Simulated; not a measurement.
# CsPrCo2InCl, a composed functional: a self-consistent calculation at fixed positions

Program: an electronic-structure code (development build), plane waves with its own PAW datasets. The cell is a crystal's, with a point defect. It was generated, and needn't be a real material.

## Input

Lengths are in Å, energies in eV and positions fractional. Keys for the starting density, mixing and convergence are left out.

```yaml
crystal:
  lattice:
    - [-2.212138, 3.361798, 4.964671]
    - [4.435423, -0.006821, 0.009597]
    - [2.201732, 3.386015, -4.985755]
  atoms:
    - { symbol: Cs, position: [0.312405, 0.79256, 0.672446] }
    - { symbol: Pr, position: [0.691952, 0.191513, 0.332155] }
    - { symbol: Co, position: [0.776941, 0.507473, 0.778073] }
    - { symbol: Co, position: [0.204038, 0.453338, 0.197261] }
    - { symbol: In, position: [0.003033, 0.976546, 0.003858] }
    - { symbol: Cl, position: [0.49653, 0.538894, 0.488312] }
kpoints:
  mp_grid: { grid: [3, 5, 3], shift: [0.0, 0.0, 0.0] }
magnetization:
  spin_polarized: false
scf:
  occupations: { method: fermi_dirac }
  lower_state_search: "off"
hamiltonian:
  pseudopotentials: { kind: paw }
  xc: { exchange: { rpw86: 0.59, b88: 0.41 }, correlation: vwn5 }
basis:
  ecutwfc: 420
```

## Result

- Free energy: -29969.8586 eV per cell, -4994.9764 eV per atom (its zero depends on the PAW datasets)
- Energy extrapolated to zero smearing: -29969.5744 eV per cell
- Valence electrons: 76
- k-points at the start of the run: 23
- Spin: not polarised

Electrons near each atom are the smooth valence density's integral over a sphere (radii in Å: Cs 1.40, Pr 1.40, Co 1.39, In 1.40, Cl 1.28). The spheres may overlap, only waves up to 11 Å⁻¹ are summed, and the values aren't ionic charges.

| Atom | Electrons |
|---|---|
| Cs 1 | 6.81 |
| Pr 2 | 10.42 |
| Co 3 | 17.02 |
| Co 4 | 16.91 |
| In 5 | 11.64 |
| Cl 6 | 6.98 |

Long-wave Fourier components of the smooth valence density, as its integral over the cell times exp(-iG·r), in electrons:

| h k l | d, Å | Re | Im |
|---|---|---|---|
| 0 0 1 | 5.603 | 5.24 | -2.97 |
| 1 0 0 | 5.570 | 6.38 | 3.37 |
| 1 0 -1 | 4.980 | 36.8 | -3.34 |
| 0 1 0 | 4.058 | -19.3 | -3.67 |
| 1 -1 -1 | 4.045 | -16.6 | -1.20 |
| 1 -1 0 | 3.712 | -0.08 | 0.34 |
| 0 1 1 | 3.701 | -9.49 | -1.83 |
| 1 0 1 | 3.374 | -1.01 | -3.90 |
| 1 0 -2 | 2.986 | 19.4 | -0.28 |
| 0 1 -1 | 2.986 | 14.5 | 2.40 |
| 2 0 -1 | 2.972 | 17.3 | -0.59 |
| 1 1 0 | 2.971 | 7.69 | 0.34 |
| 1 -1 -2 | 2.970 | 4.49 | 4.09 |
| 2 -1 -1 | 2.966 | 15.1 | 1.43 |

This state isn't known to be the ground state.
